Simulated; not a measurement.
# LuZn2, PBE: a self-consistent calculation at fixed positions

Program: an electronic-structure code (development build), plane waves with its own PAW datasets. The cell is a known structure type with other elements put in, at an estimated volume. It was generated, and needn't be a real material.

## Input

Lengths are in Å, energies in eV and positions fractional. Keys for the starting density, mixing and convergence are left out.

```yaml
crystal:
  lattice:
    - [4.069242, 0.0, 0.0]
    - [-2.034621, 3.52407, 0.0]
    - [0.0, 0.0, 4.040176]
  atoms:
    - { symbol: Lu, position: [0.0, 0.0, 0.0] }
    - { symbol: Zn, position: [0.3333, 0.6667, 0.5] }
    - { symbol: Zn, position: [0.6666, 0.3333, 0.5] }
kpoints:
  mp_grid: { grid: [5, 5, 5], shift: [0.0, 0.0, 0.5] }
magnetization:
  spin_polarized: false
scf:
  occupations: { method: fermi_dirac }
  lower_state_search: "off"
hamiltonian:
  pseudopotentials: { kind: paw }
  xc: pbe
basis:
  ecutwfc: 420
```

## Result

- Free energy: -21371.2013 eV per cell, -7123.7338 eV per atom (its zero depends on the PAW datasets)
- Energy extrapolated to zero smearing: -21371.1671 eV per cell
- Valence electrons: 49
- k-points at the start of the run: 27
- Spin: not polarised

Electrons near each atom are the smooth valence density's integral over a sphere (radii in Å: Lu 1.40, Zn 1.40). The spheres may overlap, only waves up to 11 Å⁻¹ are summed, and the values aren't ionic charges.

| Atom | Electrons |
|---|---|
| Lu 1 | 22.80 |
| Zn 2 | 11.54 |
| Zn 3 | 11.54 |

Long-wave Fourier components of the smooth valence density, as the integral over the cell of the density times exp(-iG·r), in electrons:

| h k l | d, Å | Re | Im |
|---|---|---|---|
| 0 0 1 | 4.040 | 0.37 | 0.00 |
| 0 1 0 | 3.524 | 9.48 | 0.00 |
| 1 0 0 | 3.524 | 9.47 | 0.00 |
| 1 -1 0 | 3.524 | 9.47 | 0.00 |
| 0 1 1 | 2.656 | 23.6 | 0.00 |
| 0 1 -1 | 2.656 | 23.6 | 0.00 |
| 1 0 1 | 2.656 | 23.7 | 0.00 |
| 1 0 -1 | 2.656 | 23.7 | 0.00 |
| 1 -1 1 | 2.656 | 23.7 | 0.00 |
| 1 -1 -1 | 2.656 | 23.7 | 0.00 |
| 1 1 0 | 2.035 | 25.6 | 0.00 |
| 1 -2 0 | 2.035 | 25.6 | 0.00 |
| 2 -1 0 | 2.035 | 25.6 | 0.01 |
| 0 0 2 | 2.020 | 25.5 | 0.00 |

This state isn't known to be the ground state.
